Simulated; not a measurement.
# C8Ca4, a composed functional: a self-consistent calculation at fixed positions

Program: an electronic-structure code (development build), plane waves with its own PAW datasets. The cell is strained, with displaced atoms. It was generated, and needn't be a real material.

## Input

Lengths are in Å, energies in eV and positions fractional. Keys for the starting density, mixing and convergence are left out.

```yaml
crystal:
  lattice:
    - [4.29752078, 6.08733125, 0.04390515]
    - [4.26962762, -6.08244416, -0.01743627]
    - [0.16264675, 0.21963409, -3.95998555]
  atoms:
    - { symbol: C, position: [0.33000211, 0.05300542, 0.82776896] }
    - { symbol: C, position: [0.68759036, 0.92803846, 0.19440286] }
    - { symbol: Ca, position: [0.51794398, 0.23547268, 0.29628705] }
    - { symbol: Ca, position: [0.4943395, 0.7685858, 0.69640142] }
    - { symbol: Ca, position: [0.98219863, 0.77004336, 0.21520236] }
    - { symbol: Ca, position: [0.02114974, 0.23481075, 0.797253] }
    - { symbol: C, position: [0.18602884, 0.93579092, 0.65099926] }
    - { symbol: C, position: [0.81613551, 0.05393098, 0.33062038] }
    - { symbol: C, position: [0.75334011, 0.41636784, 0.69848774] }
    - { symbol: C, position: [0.2567766, 0.57770191, 0.31760471] }
    - { symbol: C, position: [0.76399387, 0.56900653, 0.78865722] }
    - { symbol: C, position: [0.25943788, 0.44038626, 0.19945106] }
kpoints:
  mp_grid: { grid: [3, 3, 5], shift: [0.0, 0.0, 0.5] }
magnetization:
  spin_polarized: false
scf:
  occupations: { method: methfessel_paxton, width: 0.0187 }
  lower_state_search: "off"
hamiltonian:
  pseudopotentials: { kind: paw }
  xc: { exchange: r2scan, correlation: pbe }
basis:
  ecutwfc: 500
```

## Result

- Free energy: -9299.4768 eV per cell, -774.9564 eV per atom (its zero depends on the PAW datasets)
- Energy extrapolated to zero smearing: -9299.4768 eV per cell
- Valence electrons: 72
- k-points at the start of the run: 23
- Spin: not polarised

Electrons near each atom are the smooth valence density's integral over a sphere (radii in Å: C 1.06, Ca 1.40). The spheres may overlap, only waves up to 11 Å⁻¹ are summed, and the values aren't ionic charges.

| Atom | Electrons |
|---|---|
| C 1 | 4.02 |
| C 2 | 4.32 |
| Ca 3 | 8.37 |
| Ca 4 | 8.40 |
| Ca 5 | 8.39 |
| Ca 6 | 8.34 |
| C 7 | 4.01 |
| C 8 | 4.31 |
| C 9 | 4.48 |
| C 10 | 4.59 |
| C 11 | 4.47 |
| C 12 | 4.59 |

Long-wave Fourier components of the smooth valence density, as its integral over the cell times exp(-iG·r), in electrons:

| h k l | d, Å | Re | Im |
|---|---|---|---|
| 1 0 0 | 7.002 | -0.32 | 0.62 |
| 0 1 0 | 6.996 | 4.08 | 0.68 |
| 1 -1 0 | 6.077 | 0.06 | 0.22 |
| 1 1 0 | 4.280 | -0.28 | 0.41 |
| 0 0 1 | 3.962 | -2.07 | -0.48 |
| 2 -1 0 | 3.663 | 8.18 | -0.23 |
| 1 -2 0 | 3.661 | 1.00 | -0.88 |
| 1 0 1 | 3.540 | 5.11 | 0.02 |
| 2 0 0 | 3.501 | 6.18 | 0.42 |
| 0 2 0 | 3.498 | -10.3 | 1.29 |
| 0 1 1 | 3.450 | 0.47 | -1.46 |
| 0 1 -1 | 3.444 | -1.23 | -0.70 |
| 1 -1 1 | 3.398 | -1.37 | -1.02 |
| 1 0 -1 | 3.363 | 4.09 | -0.35 |

This state isn't known to be the ground state.
